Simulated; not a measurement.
# Sr2, a composed functional: a self-consistent calculation at fixed positions

Program: an electronic-structure code (development build), plane waves with its own PAW datasets. The cell matches entry 1540836 of the Crystallography Open Database, at 1.004 times its volume per atom.

## Input

Lengths are in Å, energies in eV and positions fractional. Keys for the starting density, mixing and convergence are left out.

```yaml
crystal:
  lattice:
    - [4.31511864, 0.0, 0.0]
    - [-2.15755932, 3.73700287, 0.0]
    - [0.0, 0.0, 7.05837272]
  atoms:
    - { symbol: Sr, position: [0.3333, 0.6667, 0.25] }
    - { symbol: Sr, position: [0.6666, 0.3333, 0.75] }
kpoints:
  mp_grid: { grid: [5, 5, 3], shift: [0.0, 0.0, 0.5] }
magnetization:
  spin_polarized: false
scf:
  occupations: { method: gaussian, width: 0.2443 }
  lower_state_search: "off"
hamiltonian:
  pseudopotentials: { kind: paw }
  xc: { exchange: r2scan, correlation: pbe }
basis:
  ecutwfc: 500
```

## Result

- Free energy: -7109.3332 eV per cell, -3554.6666 eV per atom (its zero depends on the PAW datasets)
- Energy extrapolated to zero smearing: -7109.3129 eV per cell
- Valence electrons: 20
- k-points at the start of the run: 18
- Spin: not polarised

Electrons near each atom are the smooth valence density's integral over a sphere (radii in Å: Sr 1.40). The spheres may overlap, only waves up to 11 Å⁻¹ are summed, and the values aren't ionic charges.

| Atom | Electrons |
|---|---|
| Sr 1 | 7.93 |
| Sr 2 | 7.93 |

Long-wave Fourier components of the smooth valence density, as its integral over the cell times exp(-iG·r), in electrons:

| h k l | d, Å | Re | Im |
|---|---|---|---|
| 0 1 0 | 3.737 | -5.52 | 0.00 |
| 1 0 0 | 3.737 | -5.52 | 0.00 |
| 1 -1 0 | 3.737 | -5.52 | 0.00 |
| 0 0 2 | 3.529 | -10.6 | 0.00 |
| 0 1 1 | 3.303 | 8.79 | 0.00 |
| 0 1 -1 | 3.303 | -8.79 | 0.00 |
| 1 0 1 | 3.303 | -8.79 | 0.00 |
| 1 0 -1 | 3.303 | 8.79 | 0.00 |
| 1 -1 1 | 3.303 | 8.79 | 0.00 |
| 1 -1 -1 | 3.303 | -8.79 | 0.00 |
| 0 1 2 | 2.566 | 3.85 | 0.00 |
| 0 1 -2 | 2.566 | 3.85 | 0.00 |
| 1 0 2 | 2.566 | 3.85 | 0.00 |
| 1 0 -2 | 2.566 | 3.85 | 0.00 |

This state isn't known to be the ground state.
